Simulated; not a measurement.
# Eu4Cd2Ge4, r2SCAN: a self-consistent calculation at fixed positions

Program: an electronic-structure code (development build), plane waves with its own PAW datasets. The cell is a known structure type with other elements put in, at an estimated volume. It was generated, and needn't be a real material.

## Input

Lengths are in Å, energies in eV and positions fractional. Keys for the starting density, mixing and convergence are left out.

```yaml
crystal:
  lattice:
    - [4.374177, 0.0, 0.0]
    - [2.187088, -8.295258, 0.0]
    - [0.0, 0.0, -7.384341]
  atoms:
    - { symbol: Eu, position: [0.29783, 0.40434, 0.39366] }
    - { symbol: Eu, position: [0.70217, 0.59566, 0.89366] }
    - { symbol: Eu, position: [0.46614, 0.06772, 0.73382] }
    - { symbol: Eu, position: [0.53386, 0.93228, 0.23382] }
    - { symbol: Cd, position: [0.09655, 0.8069, 0.57503] }
    - { symbol: Cd, position: [0.90345, 0.1931, 0.07503] }
    - { symbol: Ge, position: [0.06326, 0.87348, 0.94136] }
    - { symbol: Ge, position: [0.93674, 0.12652, 0.44136] }
    - { symbol: Ge, position: [0.32336, 0.35328, 0.98021] }
    - { symbol: Ge, position: [0.67664, 0.64672, 0.48021] }
kpoints:
  mp_grid: { grid: [4, 2, 3], shift: [0.0, 0.0, 0.0] }
magnetization:
  spin_polarized: false
scf:
  occupations: { method: gaussian, width: 0.0316 }
hamiltonian:
  pseudopotentials: { kind: paw }
  xc: r2scan
basis:
  ecutwfc: 500
```

## Result

- Free energy: -68845.4184 eV per cell, -6884.5418 eV per atom (its zero depends on the PAW datasets)
- Energy extrapolated to zero smearing: -68845.4137 eV per cell
- Valence electrons: 164
- k-points at the start of the run: 12
- Spin: not polarised

Electrons near each atom are the smooth valence density's integral over a sphere (radii in Å: Eu 1.40, Cd 1.40, Ge 1.40). The spheres may overlap, only waves up to 11 Å⁻¹ are summed, and the values aren't ionic charges.

| Atom | Electrons |
|---|---|
| Eu 1 | 14.64 |
| Eu 2 | 14.64 |
| Eu 3 | 14.69 |
| Eu 4 | 14.69 |
| Cd 5 | 18.89 |
| Cd 6 | 18.89 |
| Ge 7 | 13.00 |
| Ge 8 | 13.00 |
| Ge 9 | 13.04 |
| Ge 10 | 13.04 |

Long-wave Fourier components of the smooth valence density, as its integral over the cell times exp(-iG·r), in electrons:

| h k l | d, Å | Re | Im |
|---|---|---|---|
| 0 1 0 | 8.295 | 18.4 | 0.00 |
| 0 1 1 | 5.516 | -17.2 | -18.9 |
| 0 1 -1 | 5.516 | 17.2 | -18.9 |
| 1 0 0 | 4.230 | 6.31 | 0.00 |
| 1 1 0 | 4.230 | 6.33 | 0.00 |
| 0 2 0 | 4.148 | -6.08 | 0.00 |
| 0 0 2 | 3.692 | 38.2 | 12.7 |
| 1 0 1 | 3.670 | 4.66 | 5.46 |
| 1 0 -1 | 3.670 | -4.66 | 5.46 |
| 1 1 1 | 3.670 | -4.68 | -5.46 |
| 1 1 -1 | 3.670 | 4.68 | -5.46 |
| 0 2 1 | 3.616 | 10.0 | 8.62 |
| 0 2 -1 | 3.616 | -10.0 | 8.62 |
| 1 2 0 | 3.431 | 20.7 | 0.00 |

This state isn't known to be the ground state.
